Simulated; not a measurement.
# Sc2F6, a composed functional: a self-consistent calculation at fixed positions

Program: an electronic-structure code (development build), plane waves with its own PAW datasets. The cell is strained, with displaced atoms. It was generated, and needn't be a real material.

## Input

Lengths are in Å, energies in eV and positions fractional. Keys for the starting density, mixing and convergence are left out.

```yaml
crystal:
  lattice:
    - [2.670272, 4.617318, 0.04245]
    - [-2.681693, 4.623912, -0.008128]
    - [0.04849, -3.062904, 4.678916]
  atoms:
    - { symbol: Sc, position: [0.021734, 0.006714, 0.984061] }
    - { symbol: Sc, position: [0.488825, 0.500769, 0.473221] }
    - { symbol: F, position: [0.849802, 0.204359, 0.70102] }
    - { symbol: F, position: [0.646801, 0.888088, 0.728514] }
    - { symbol: F, position: [0.238373, 0.668197, 0.764733] }
    - { symbol: F, position: [0.168205, 0.736472, 0.266564] }
    - { symbol: F, position: [0.308764, 0.170856, 0.240694] }
    - { symbol: F, position: [0.736165, 0.341742, 0.229367] }
kpoints:
  mp_grid: { grid: [4, 4, 4], shift: [0.0, 0.0, 0.5] }
magnetization:
  spin_polarized: false
scf:
  occupations: { method: fermi_dirac, width: 0.0363 }
  lower_state_search: "off"
hamiltonian:
  pseudopotentials: { kind: paw }
  xc: { exchange: r2scan, correlation: pbe }
basis:
  ecutwfc: 500
```

## Result

- Free energy: -9155.0653 eV per cell, -1144.3832 eV per atom (its zero depends on the PAW datasets)
- Energy extrapolated to zero smearing: -9155.0653 eV per cell
- Valence electrons: 64
- k-points at the start of the run: 32
- Spin: not polarised

Electrons near each atom are the smooth valence density's integral over a sphere (radii in Å: Sc 1.40, F 0.96). The spheres may overlap, only waves up to 11 Å⁻¹ are summed, and the values aren't ionic charges.

| Atom | Electrons |
|---|---|
| Sc 1 | 10.76 |
| Sc 2 | 10.22 |
| F 3 | 6.80 |
| F 4 | 6.77 |
| F 5 | 6.85 |
| F 6 | 6.82 |
| F 7 | 6.86 |
| F 8 | 6.81 |

Long-wave Fourier components of the smooth valence density, as its integral over the cell times exp(-iG·r), in electrons:

| h k l | d, Å | Re | Im |
|---|---|---|---|
| 0 0 1 | 4.690 | -1.61 | -0.76 |
| 1 0 0 | 4.421 | 0.61 | -2.81 |
| 0 1 0 | 4.387 | 2.62 | -1.33 |
| 1 1 -1 | 4.380 | 2.18 | -1.65 |
| 0 1 -1 | 3.894 | 21.0 | -6.51 |
| 1 1 0 | 3.875 | 23.9 | 1.66 |
| 1 0 -1 | 3.830 | 21.7 | -4.12 |
| 1 0 1 | 2.827 | 3.31 | -0.36 |
| 1 1 -2 | 2.789 | 6.68 | -5.82 |
| 0 1 1 | 2.785 | 3.22 | 5.08 |
| 1 -1 0 | 2.676 | -1.73 | 2.12 |
| 1 2 -1 | 2.673 | 0.22 | -2.18 |
| 2 1 -1 | 2.667 | -4.00 | -3.50 |
| 0 1 -2 | 2.419 | 3.70 | 2.46 |

This state isn't known to be the ground state.
